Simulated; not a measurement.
# PdHgCl6Cs2, HSE06: a self-consistent calculation at fixed positions

Program: an electronic-structure code (development build), plane waves with its own PAW datasets. The cell is strained, with displaced atoms. It was generated, and needn't be a real material.

## Input

Lengths are in Å, energies in eV and positions fractional. Keys for the starting density, mixing and convergence are left out.

```yaml
crystal:
  lattice:
    - [0.007067, 7.388324, 0.016249]
    - [7.385389, 0.007067, 0.057091]
    - [3.654463, 3.685808, -5.298262]
  atoms:
    - { symbol: Pd, position: [0.998192, 0.011093, 0.997909] }
    - { symbol: Hg, position: [0.507711, 0.482959, 0.039982] }
    - { symbol: Cl, position: [0.298567, 0.316305, 0.380594] }
    - { symbol: Cl, position: [0.697361, 0.715748, 0.550607] }
    - { symbol: Cs, position: [0.735599, 0.225638, 0.514085] }
    - { symbol: Cs, position: [0.233319, 0.747833, 0.496162] }
    - { symbol: Cl, position: [0.240724, 0.22973, 0.96141] }
    - { symbol: Cl, position: [0.21899, 0.808128, 0.959483] }
    - { symbol: Cl, position: [0.78858, 0.820503, 0.997947] }
    - { symbol: Cl, position: [0.794468, 0.234075, 0.996898] }
kpoints:
  mp_grid: { grid: [2, 2, 2], shift: [0, 0, 0] }
magnetization:
  spin_polarized: false
scf:
  occupations: { method: fermi_dirac }
hamiltonian:
  pseudopotentials: { kind: paw }
  xc: hse06
total_charge: -2
basis:
  ecutwfc: 420
```

## Result

The hybrid ran on the mesh above. Its free energy and density were then corrected to a 3×3×4 mesh, by adding the change that a PBE run showed between the two meshes.

- Free energy: -38617.7392 eV per cell, -3861.7739 eV per atom (its zero depends on the PAW datasets)
- Valence electrons: 100
- k-points at the start of the run: 8
- Spin: not polarised

Electrons near each atom are the smooth valence density's integral over a sphere (radii in Å: Pd 1.40, Hg 1.40, Cl 1.28, Cs 1.40). The spheres may overlap, only waves up to 11 Å⁻¹ are summed, and the values aren't ionic charges.

| Atom | Electrons |
|---|---|
| Pd 1 | 18.09 |
| Hg 2 | 19.35 |
| Cl 3 | 7.26 |
| Cl 4 | 6.27 |
| Cs 5 | 6.72 |
| Cs 6 | 6.72 |
| Cl 7 | 6.41 |
| Cl 8 | 6.41 |
| Cl 9 | 6.52 |
| Cl 10 | 6.41 |

Long-wave Fourier components of the smooth valence density, as its integral over the cell times exp(-iG·r), in electrons:

| h k l | d, Å | Re | Im |
|---|---|---|---|
| 0 1 0 | 6.117 | 1.87 | -3.30 |
| 1 0 0 | 6.087 | -0.53 | 0.81 |
| 1 0 1 | 6.061 | 3.30 | 5.32 |
| 0 1 1 | 6.028 | 1.98 | 1.09 |
| 0 0 1 | 5.334 | 33.0 | -2.55 |
| 1 1 1 | 5.228 | 33.1 | -3.52 |
| 1 -1 0 | 5.218 | 32.6 | -0.41 |
| 1 1 0 | 3.760 | 30.0 | 2.61 |
| 1 -1 1 | 3.745 | 29.3 | -7.13 |
| 1 -1 -1 | 3.716 | 28.7 | 3.27 |
| 1 1 2 | 3.708 | 28.6 | -7.61 |
| 2 0 1 | 3.694 | 28.1 | -0.87 |
| 0 2 1 | 3.692 | 29.6 | 1.43 |
| 0 1 -1 | 3.224 | 8.41 | -8.65 |

This state isn't known to be the ground state.
